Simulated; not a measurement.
# Ge3Pt9Li3, a composed functional: a self-consistent calculation at fixed positions

Program: an electronic-structure code (development build), plane waves with its own PAW datasets. The cell is a known structure type with other elements put in, at an estimated volume. It was generated, and needn't be a real material.

## Input

Lengths are in Å, energies in eV and positions fractional. Keys for the starting density, mixing and convergence are left out.

```yaml
crystal:
  lattice:
    - [4.858469, 8.415115, 0.0]
    - [-4.858469, 8.415115, 0.0]
    - [0.0, 0.0, 2.912136]
  atoms:
    - { symbol: Ge, position: [0.0, 0.0, 0.5] }
    - { symbol: Ge, position: [0.3333, 0.3334, 0.0] }
    - { symbol: Ge, position: [0.6667, 0.6666, 0.0] }
    - { symbol: Pt, position: [0.5169, 0.3212, 0.5] }
    - { symbol: Pt, position: [0.3212, 0.1619, 0.5] }
    - { symbol: Pt, position: [0.1619, 0.5169, 0.5] }
    - { symbol: Pt, position: [0.8381, 0.6788, 0.5] }
    - { symbol: Pt, position: [0.4831, 0.8381, 0.5] }
    - { symbol: Pt, position: [0.6788, 0.4831, 0.5] }
    - { symbol: Li, position: [0.3314, 0.6686, 0.0] }
    - { symbol: Li, position: [0.6686, 0.0, 0.0] }
    - { symbol: Li, position: [0.0, 0.3314, 0.0] }
    - { symbol: Pt, position: [0.8221, 0.1779, 0.0] }
    - { symbol: Pt, position: [0.1779, 0.0, 0.0] }
    - { symbol: Pt, position: [0.0, 0.8221, 0.0] }
kpoints:
  mp_grid: { grid: [2, 2, 6], shift: [0.0, 0.0, 0.5] }
magnetization:
  spin_polarized: false
scf:
  occupations: { method: fermi_dirac }
  lower_state_search: "off"
hamiltonian:
  pseudopotentials: { kind: paw }
  xc: { exchange: slater, correlation: lyp }
basis:
  ecutwfc: 420
```

## Result

- Free energy: -122395.0162 eV per cell, -8159.6677 eV per atom (its zero depends on the PAW datasets)
- Energy extrapolated to zero smearing: -122394.9519 eV per cell
- Valence electrons: 213
- k-points at the start of the run: 9
- Spin: not polarised

Electrons near each atom are the smooth valence density's integral over a sphere (radii in Å: Ge 1.40, Pt 1.40, Li 1.40). The spheres may overlap, only waves up to 11 Å⁻¹ are summed, and the values aren't ionic charges.

| Atom | Electrons |
|---|---|
| Ge 1 | 14.79 |
| Ge 2 | 14.79 |
| Ge 3 | 14.79 |
| Pt 4 | 17.20 |
| Pt 5 | 17.20 |
| Pt 6 | 17.20 |
| Pt 7 | 17.20 |
| Pt 8 | 17.20 |
| Pt 9 | 17.20 |
| Li 10 | 2.58 |
| Li 11 | 2.58 |
| Li 12 | 2.58 |
| Pt 13 | 17.20 |
| Pt 14 | 17.20 |
| Pt 15 | 17.20 |

Long-wave Fourier components of the smooth valence density, as its integral over the cell times exp(-iG·r), in electrons:

| h k l | d, Å | Re | Im |
|---|---|---|---|
| 0 1 0 | 8.415 | 1.27 | 0.00 |
| 1 0 0 | 8.415 | 1.29 | 0.00 |
| 1 1 0 | 8.415 | 1.29 | 0.00 |
| 1 2 0 | 4.859 | 43.6 | -37.9 |
| 1 -1 0 | 4.859 | 43.6 | -37.9 |
| 2 1 0 | 4.859 | 43.6 | 37.9 |
| 0 2 0 | 4.208 | -5.90 | 0.00 |
| 2 0 0 | 4.208 | -5.92 | 0.00 |
| 2 2 0 | 4.208 | -5.92 | 0.00 |
| 1 3 0 | 3.181 | 4.11 | -1.04 |
| 1 -2 0 | 3.181 | 4.11 | -1.04 |
| 2 3 0 | 3.181 | 4.15 | -1.04 |
| 2 -1 0 | 3.181 | 4.15 | -1.04 |
| 3 1 0 | 3.181 | 4.13 | 1.04 |

This state isn't known to be the ground state.
